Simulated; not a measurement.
# O, PBE: a self-consistent calculation at fixed positions

Program: an electronic-structure code (development build), plane waves with its own PAW datasets. The system is an isolated atom, molecule or cluster in a periodic box.

## Input

Lengths are in Å, energies in eV and positions fractional. Keys for the starting density, mixing and convergence are left out.

```yaml
crystal:
  lattice:
    - [7.447248, 0.0, 0.0]
    - [0.0, 8.680592, 0.0]
    - [0.0, 0.0, 8.541367]
  atoms:
    - { symbol: O, position: [0.786676, 0.97495, 0.348014] }
kpoints:
  mp_grid: { grid: [1, 1, 1], shift: [0.0, 0.0, 0.0] }
magnetization:
  spin_polarized: false
scf:
  occupations: { method: fermi_dirac }
  lower_state_search: "off"
hamiltonian:
  pseudopotentials: { kind: paw }
  xc: pbe
basis:
  ecutwfc: 420
```

## Result

- Free energy: -560.3387 eV per cell, -560.3387 eV per atom (its zero depends on the PAW datasets)
- Energy extrapolated to zero smearing: -560.1477 eV per cell
- Valence electrons: 6
- k-points at the start of the run: 1
- Spin: not polarised

Electrons near each atom are the smooth valence density's integral over a sphere (radii in Å: O 0.95). The spheres may overlap, only waves up to 11 Å⁻¹ are summed, and the values aren't ionic charges.

| Atom | Electrons |
|---|---|
| O 1 | 5.00 |

Long-wave Fourier components of the smooth valence density, as its integral over the cell times exp(-iG·r), in electrons:

| h k l | d, Å | Re | Im |
|---|---|---|---|
| 0 1 0 | 8.681 | 5.65 | 0.90 |
| 0 0 1 | 8.541 | -3.30 | -4.66 |
| 1 0 0 | 7.447 | 1.29 | 5.48 |
| 0 1 1 | 6.088 | -2.42 | -4.89 |
| 0 1 -1 | 6.088 | -3.81 | 3.91 |
| 1 1 0 | 5.652 | 0.39 | 5.37 |
| 1 -1 0 | 5.652 | 2.03 | 4.98 |
| 1 0 1 | 5.613 | 3.56 | -4.02 |
| 1 0 -1 | 5.613 | -4.98 | -2.02 |
| 1 1 1 | 4.714 | 3.97 | -3.27 |
| 1 1 -1 | 4.714 | -4.40 | -2.65 |
| 1 -1 1 | 4.714 | 2.76 | -4.33 |
| 1 -1 -1 | 4.714 | -5.00 | -1.16 |
| 0 2 0 | 4.340 | 4.76 | 1.55 |

This state isn't known to be the ground state.
